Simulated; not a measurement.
# Sb12Rh4, a composed functional: a self-consistent calculation at fixed positions

Program: an electronic-structure code (development build), plane waves with its own PAW datasets. The cell is a known structure type with other elements put in, at an estimated volume. It was generated, and needn't be a real material.

## Input

Lengths are in Å, energies in eV and positions fractional. Keys for the starting density, mixing and convergence are left out.

```yaml
crystal:
  lattice:
    - [-4.624345, 4.624345, 4.624345]
    - [4.624345, -4.624345, 4.624345]
    - [4.624345, 4.624345, -4.624345]
  atoms:
    - { symbol: Sb, position: [0.5, 0.157, 0.343] }
    - { symbol: Sb, position: [0.814, 0.157, 0.657] }
    - { symbol: Sb, position: [0.5, 0.843, 0.657] }
    - { symbol: Sb, position: [0.186, 0.843, 0.343] }
    - { symbol: Sb, position: [0.343, 0.5, 0.157] }
    - { symbol: Sb, position: [0.657, 0.814, 0.157] }
    - { symbol: Sb, position: [0.657, 0.5, 0.843] }
    - { symbol: Sb, position: [0.343, 0.186, 0.843] }
    - { symbol: Sb, position: [0.157, 0.343, 0.5] }
    - { symbol: Sb, position: [0.157, 0.657, 0.814] }
    - { symbol: Sb, position: [0.843, 0.657, 0.5] }
    - { symbol: Sb, position: [0.843, 0.343, 0.186] }
    - { symbol: Rh, position: [0.5, 0.5, 0.5] }
    - { symbol: Rh, position: [0.0, 0.0, 0.5] }
    - { symbol: Rh, position: [0.5, 0.0, 0.0] }
    - { symbol: Rh, position: [0.0, 0.5, 0.0] }
kpoints:
  mp_grid: { grid: [3, 3, 3], shift: [0.5, 0.5, 0.5] }
magnetization:
  spin_polarized: false
scf:
  occupations: { method: fermi_dirac }
  lower_state_search: "off"
hamiltonian:
  pseudopotentials: { kind: paw }
  xc: { exchange: pbe, correlation: vwn5 }
basis:
  ecutwfc: 420
```

## Result

- Free energy: -104336.2345 eV per cell, -6521.0147 eV per atom (its zero depends on the PAW datasets)
- Energy extrapolated to zero smearing: -104336.2166 eV per cell
- Valence electrons: 248
- k-points at the start of the run: 4
- Spin: not polarised

Electrons near each atom are the smooth valence density's integral over a sphere (radii in Å: Sb 1.40, Rh 1.40). The spheres may overlap, only waves up to 11 Å⁻¹ are summed, and the values aren't ionic charges.

| Atom | Electrons |
|---|---|
| Sb 1 | 13.21 |
| Sb 2 | 13.21 |
| Sb 3 | 13.21 |
| Sb 4 | 13.21 |
| Sb 5 | 13.21 |
| Sb 6 | 13.21 |
| Sb 7 | 13.21 |
| Sb 8 | 13.21 |
| Sb 9 | 13.21 |
| Sb 10 | 13.21 |
| Sb 11 | 13.21 |
| Sb 12 | 13.21 |
| Rh 13 | 16.57 |
| Rh 14 | 16.57 |
| Rh 15 | 16.57 |
| Rh 16 | 16.57 |

Long-wave Fourier components of the smooth valence density, as its integral over the cell times exp(-iG·r), in electrons:

| h k l | d, Å | Re | Im |
|---|---|---|---|
| 0 0 1 | 6.540 | -16.0 | 0.00 |
| 0 1 0 | 6.540 | -16.0 | 0.00 |
| 0 1 -1 | 6.540 | -16.0 | 0.00 |
| 1 0 0 | 6.540 | -16.0 | 0.00 |
| 1 0 -1 | 6.540 | -16.0 | 0.00 |
| 1 -1 0 | 6.540 | -16.0 | 0.00 |
| 1 1 -1 | 4.624 | -45.6 | 0.00 |
| 1 -1 1 | 4.624 | -45.6 | 0.00 |
| 1 -1 -1 | 4.624 | -45.6 | 0.00 |
| 0 1 1 | 3.776 | -12.8 | 0.00 |
| 0 1 -2 | 3.776 | -12.8 | 0.00 |
| 0 2 -1 | 3.776 | -12.8 | 0.00 |
| 1 0 1 | 3.776 | -12.8 | 0.00 |
| 1 0 -2 | 3.776 | -12.8 | 0.00 |

This state isn't known to be the ground state.
